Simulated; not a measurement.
# Pt4Se8, a composed functional: a self-consistent calculation at fixed positions

Program: an electronic-structure code (development build), plane waves with its own PAW datasets. The cell is a known structure type with other elements put in, then strained and with its atoms displaced. It was generated, and needn't be a real material.

## Input

Lengths are in Å, energies in eV and positions fractional. Keys for the starting density, mixing and convergence are left out.

```yaml
crystal:
  lattice:
    - [5.832469, 0.012957, 0.010447]
    - [0.013232, 6.008092, -0.023705]
    - [0.01399, -0.031084, 7.845414]
  atoms:
    - { symbol: Pt, position: [0.004625, 0.99717, 0.000697] }
    - { symbol: Pt, position: [0.495625, 0.003379, 0.502169] }
    - { symbol: Pt, position: [0.504567, 0.501947, 0.990798] }
    - { symbol: Pt, position: [0.999066, 0.49993, 0.500479] }
    - { symbol: Se, position: [0.109507, 0.122303, 0.399052] }
    - { symbol: Se, position: [0.399758, 0.884293, 0.905534] }
    - { symbol: Se, position: [0.617908, 0.388499, 0.594518] }
    - { symbol: Se, position: [0.88344, 0.630215, 0.100107] }
    - { symbol: Se, position: [0.892159, 0.888548, 0.585862] }
    - { symbol: Se, position: [0.607856, 0.123943, 0.093944] }
    - { symbol: Se, position: [0.398717, 0.616218, 0.412494] }
    - { symbol: Se, position: [0.110136, 0.381035, 0.903683] }
kpoints:
  mp_grid: { grid: [3, 3, 3], shift: [0.0, 0.0, 0.0] }
magnetization:
  spin_polarized: false
scf:
  occupations: { method: tetrahedron }
  lower_state_search: "off"
hamiltonian:
  pseudopotentials: { kind: paw }
  xc: { exchange: { rpw86: 0.79, pbe: 0.21 }, correlation: vwn5 }
basis:
  ecutwfc: 420
```

## Result

- Free energy: -94984.9707 eV per cell, -7915.4142 eV per atom (its zero depends on the PAW datasets)
- Valence electrons: 200
- k-points at the start of the run: 14
- Spin: not polarised

Electrons near each atom are the smooth valence density's integral over a sphere (radii in Å: Pt 1.40, Se 1.40). The spheres may overlap, only waves up to 11 Å⁻¹ are summed, and the values aren't ionic charges.

| Atom | Electrons |
|---|---|
| Pt 1 | 17.02 |
| Pt 2 | 17.03 |
| Pt 3 | 17.04 |
| Pt 4 | 17.05 |
| Se 5 | 15.10 |
| Se 6 | 15.11 |
| Se 7 | 15.15 |
| Se 8 | 15.08 |
| Se 9 | 15.10 |
| Se 10 | 15.10 |
| Se 11 | 15.11 |
| Se 12 | 15.04 |

Long-wave Fourier components of the smooth valence density, as its integral over the cell times exp(-iG·r), in electrons:

| h k l | d, Å | Re | Im |
|---|---|---|---|
| 0 0 1 | 7.845 | -0.82 | 0.29 |
| 0 1 0 | 6.008 | 0.22 | -0.09 |
| 1 0 0 | 5.832 | -0.89 | 1.65 |
| 0 1 -1 | 4.788 | 0.94 | 1.98 |
| 0 1 1 | 4.752 | 1.46 | -1.25 |
| 1 0 1 | 4.689 | -0.36 | -2.04 |
| 1 0 -1 | 4.673 | -1.60 | 1.82 |
| 1 1 0 | 4.194 | -0.28 | -2.16 |
| 1 -1 0 | 4.176 | 2.39 | -1.18 |
| 0 0 2 | 3.923 | 90.2 | 1.27 |
| 1 1 -1 | 3.703 | 3.83 | -0.02 |
| 1 -1 1 | 3.698 | 4.33 | -2.46 |
| 1 1 1 | 3.694 | 5.37 | 1.71 |
| 1 -1 -1 | 3.674 | 7.52 | 0.89 |

This state isn't known to be the ground state.
